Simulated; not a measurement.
# Ca2I4, r2SCAN: a self-consistent calculation at fixed positions

Program: an electronic-structure code (development build), plane waves with its own PAW datasets. The cell is a slab in vacuum. It was generated, and needn't be a real material.

## Input

Lengths are in Å, energies in eV and positions fractional. Keys for the starting density, mixing and convergence are left out.

```yaml
crystal:
  lattice:
    - [4.499259, 0.0, 0.0]
    - [-1.662239, 14.123445, 0.0]
    - [0.0, 0.0, 13.792248]
  atoms:
    - { symbol: Ca, position: [0.140996, 0.225123, 0.064249] }
    - { symbol: Ca, position: [0.349922, 0.684133, 0.191932] }
    - { symbol: I, position: [0.45398, 0.866304, 0.055131] }
    - { symbol: I, position: [0.659659, 0.317971, 0.190331] }
    - { symbol: I, position: [0.793928, 0.607105, 0.08218] }
    - { symbol: I, position: [0.059708, 0.059604, 0.212408] }
kpoints:
  mp_grid: { grid: [4, 2, 1], shift: [0.5, 0.0, 0.0] }
magnetization:
  spin_polarized: false
scf:
  occupations: { method: fermi_dirac }
  lower_state_search: "off"
hamiltonian:
  pseudopotentials: { kind: paw }
  xc: r2scan
basis:
  ecutwfc: 500
```

## Result

- Free energy: -33760.9561 eV per cell, -5626.8260 eV per atom (its zero depends on the PAW datasets)
- Energy extrapolated to zero smearing: -33760.9408 eV per cell
- Valence electrons: 88
- k-points at the start of the run: 4
- Spin: not polarised

Electrons near each atom are the smooth valence density's integral over a sphere (radii in Å: Ca 1.40, I 1.40). The spheres may overlap, only waves up to 11 Å⁻¹ are summed, and the values aren't ionic charges.

| Atom | Electrons |
|---|---|
| Ca 1 | 8.29 |
| Ca 2 | 8.36 |
| I 3 | 15.06 |
| I 4 | 15.10 |
| I 5 | 15.16 |
| I 6 | 15.07 |

Long-wave Fourier components of the smooth valence density, as its integral over the cell times exp(-iG·r), in electrons:

| h k l | d, Å | Re | Im |
|---|---|---|---|
| 0 1 0 | 14.123 | 4.68 | 0.92 |
| 0 0 1 | 13.792 | 52.2 | -58.1 |
| 0 1 1 | 9.868 | -6.35 | 5.35 |
| 0 1 -1 | 9.868 | 6.80 | 11.8 |
| 0 2 0 | 7.062 | -10.5 | -7.11 |
| 0 0 2 | 6.896 | -5.74 | -52.6 |
| 0 2 1 | 6.286 | -16.9 | 4.28 |
| 0 2 -1 | 6.286 | -0.58 | -6.71 |
| 0 1 2 | 6.197 | -0.43 | 20.3 |
| 0 1 -2 | 6.197 | -5.44 | 14.5 |
| 0 2 2 | 4.934 | -8.58 | 15.8 |
| 0 2 -2 | 4.934 | 2.26 | -1.50 |
| 0 3 0 | 4.708 | 17.1 | 15.7 |
| 0 0 3 | 4.597 | -18.3 | -13.0 |

This state isn't known to be the ground state.
